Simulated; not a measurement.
# Ba2F2Be2Sb2, r2SCAN50: a self-consistent calculation at fixed positions

Program: an electronic-structure code (development build), plane waves with its own PAW datasets. The cell is a known structure type with other elements put in, at an estimated volume. It was generated, and needn't be a real material.

## Input

Lengths are in Å, energies in eV and positions fractional. Keys for the starting density, mixing and convergence are left out.

```yaml
crystal:
  lattice:
    - [4.327382, 0.0, 0.0]
    - [0.0, 4.327382, 0.0]
    - [0.0, 0.0, 9.534417]
  atoms:
    - { symbol: Ba, position: [0.75, 0.75, 0.35079] }
    - { symbol: Ba, position: [0.25, 0.25, 0.64921] }
    - { symbol: F, position: [0.25, 0.75, 0.5] }
    - { symbol: F, position: [0.75, 0.25, 0.5] }
    - { symbol: Be, position: [0.25, 0.75, 0.0] }
    - { symbol: Be, position: [0.75, 0.25, 0.0] }
    - { symbol: Sb, position: [0.25, 0.25, 0.16604] }
    - { symbol: Sb, position: [0.75, 0.75, 0.83396] }
kpoints:
  mp_grid: { grid: [3, 3, 1], shift: [0, 0, 0] }
magnetization:
  spin_polarized: false
scf:
  occupations: { method: fermi_dirac }
hamiltonian:
  pseudopotentials: { kind: paw }
  xc: r2scan50
basis:
  ecutwfc: 500
```

## Result

The hybrid ran on the mesh above. Its free energy and density were then corrected to a 4×4×2 mesh, by adding the change that an r2SCAN run showed between the two meshes.

- Free energy: -26741.8512 eV per cell, -3342.7314 eV per atom (its zero depends on the PAW datasets)
- Valence electrons: 68
- k-points at the start of the run: 3
- Spin: not polarised

Electrons near each atom are the smooth valence density's integral over a sphere (radii in Å: Ba 1.40, F 0.96, Be 1.31, Sb 1.40). The spheres may overlap, only waves up to 11 Å⁻¹ are summed, and the values aren't ionic charges.

| Atom | Electrons |
|---|---|
| Ba 1 | 7.35 |
| Ba 2 | 7.35 |
| F 3 | 6.81 |
| F 4 | 6.81 |
| Be 5 | 1.41 |
| Be 6 | 1.41 |
| Sb 7 | 13.27 |
| Sb 8 | 13.27 |

Long-wave Fourier components of the smooth valence density, as its integral over the cell times exp(-iG·r), in electrons:

| h k l | d, Å | Re | Im |
|---|---|---|---|
| 0 0 1 | 9.534 | -6.37 | 0.00 |
| 0 0 2 | 4.767 | -0.34 | 0.00 |
| 0 1 1 | 3.941 | -10.6 | 0.00 |
| 0 1 -1 | 3.941 | 10.6 | 0.00 |
| 1 0 1 | 3.941 | -10.6 | 0.00 |
| 1 0 -1 | 3.941 | 10.6 | 0.00 |
| 0 1 2 | 3.204 | -23.7 | 0.00 |
| 0 1 -2 | 3.204 | 23.7 | 0.00 |
| 1 0 2 | 3.204 | -23.7 | 0.00 |
| 1 0 -2 | 3.204 | 23.7 | 0.00 |
| 0 0 3 | 3.178 | -21.9 | 0.00 |
| 1 1 0 | 3.060 | -13.0 | 0.00 |
| 1 -1 0 | 3.060 | 13.0 | 0.00 |
| 1 1 1 | 2.914 | -15.1 | 0.00 |

This state isn't known to be the ground state.
